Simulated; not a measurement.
# Ni2Sb4, r2SCAN: a self-consistent calculation at fixed positions

Program: an electronic-structure code (development build), plane waves with its own PAW datasets. The cell is a known structure type with other elements put in, at an estimated volume. It was generated, and needn't be a real material.

## Input

Lengths are in Å, energies in eV and positions fractional. Keys for the starting density, mixing and convergence are left out.

```yaml
crystal:
  lattice:
    - [5.78222, 0.0, 0.0]
    - [0.0, 5.78222, 0.0]
    - [0.0, 0.0, 3.852027]
  atoms:
    - { symbol: Ni, position: [0.0, 0.0, 0.0] }
    - { symbol: Ni, position: [0.5, 0.5, 0.5] }
    - { symbol: Sb, position: [0.3035, 0.3035, 0.0] }
    - { symbol: Sb, position: [0.1965, 0.8035, 0.5] }
    - { symbol: Sb, position: [0.6965, 0.6965, 0.0] }
    - { symbol: Sb, position: [0.8035, 0.1965, 0.5] }
kpoints:
  mp_grid: { grid: [3, 3, 5], shift: [0.0, 0.0, 0.0] }
magnetization:
  spin_polarized: false
scf:
  occupations: { method: fermi_dirac }
  lower_state_search: "off"
hamiltonian:
  pseudopotentials: { kind: paw }
  xc: r2scan
basis:
  ecutwfc: 500
```

## Result

- Free energy: -37686.7870 eV per cell, -6281.1312 eV per atom (its zero depends on the PAW datasets)
- Energy extrapolated to zero smearing: -37686.7290 eV per cell
- Valence electrons: 96
- k-points at the start of the run: 9
- Spin: not polarised

Electrons near each atom are the smooth valence density's integral over a sphere (radii in Å: Ni 1.38, Sb 1.40). The spheres may overlap, only waves up to 11 Å⁻¹ are summed, and the values aren't ionic charges.

| Atom | Electrons |
|---|---|
| Ni 1 | 18.13 |
| Ni 2 | 18.13 |
| Sb 3 | 13.14 |
| Sb 4 | 13.14 |
| Sb 5 | 13.14 |
| Sb 6 | 13.14 |

Long-wave Fourier components of the smooth valence density, as its integral over the cell times exp(-iG·r), in electrons:

| h k l | d, Å | Re | Im |
|---|---|---|---|
| 1 1 0 | 4.089 | 35.5 | 0.00 |
| 1 -1 0 | 4.089 | 35.5 | 0.00 |
| 0 1 1 | 3.206 | 15.9 | 0.00 |
| 0 1 -1 | 3.206 | 15.9 | 0.00 |
| 1 0 1 | 3.206 | 15.9 | 0.00 |
| 1 0 -1 | 3.206 | 15.9 | 0.00 |
| 1 1 1 | 2.804 | -29.7 | 0.00 |
| 1 1 -1 | 2.804 | -29.7 | 0.00 |
| 1 -1 1 | 2.804 | 29.7 | 0.00 |
| 1 -1 -1 | 2.804 | 29.7 | 0.00 |
| 1 2 0 | 2.586 | 18.2 | 0.00 |
| 1 -2 0 | 2.586 | -18.2 | 0.00 |
| 2 1 0 | 2.586 | 18.2 | 0.00 |
| 2 -1 0 | 2.586 | -18.2 | 0.00 |

This state isn't known to be the ground state.
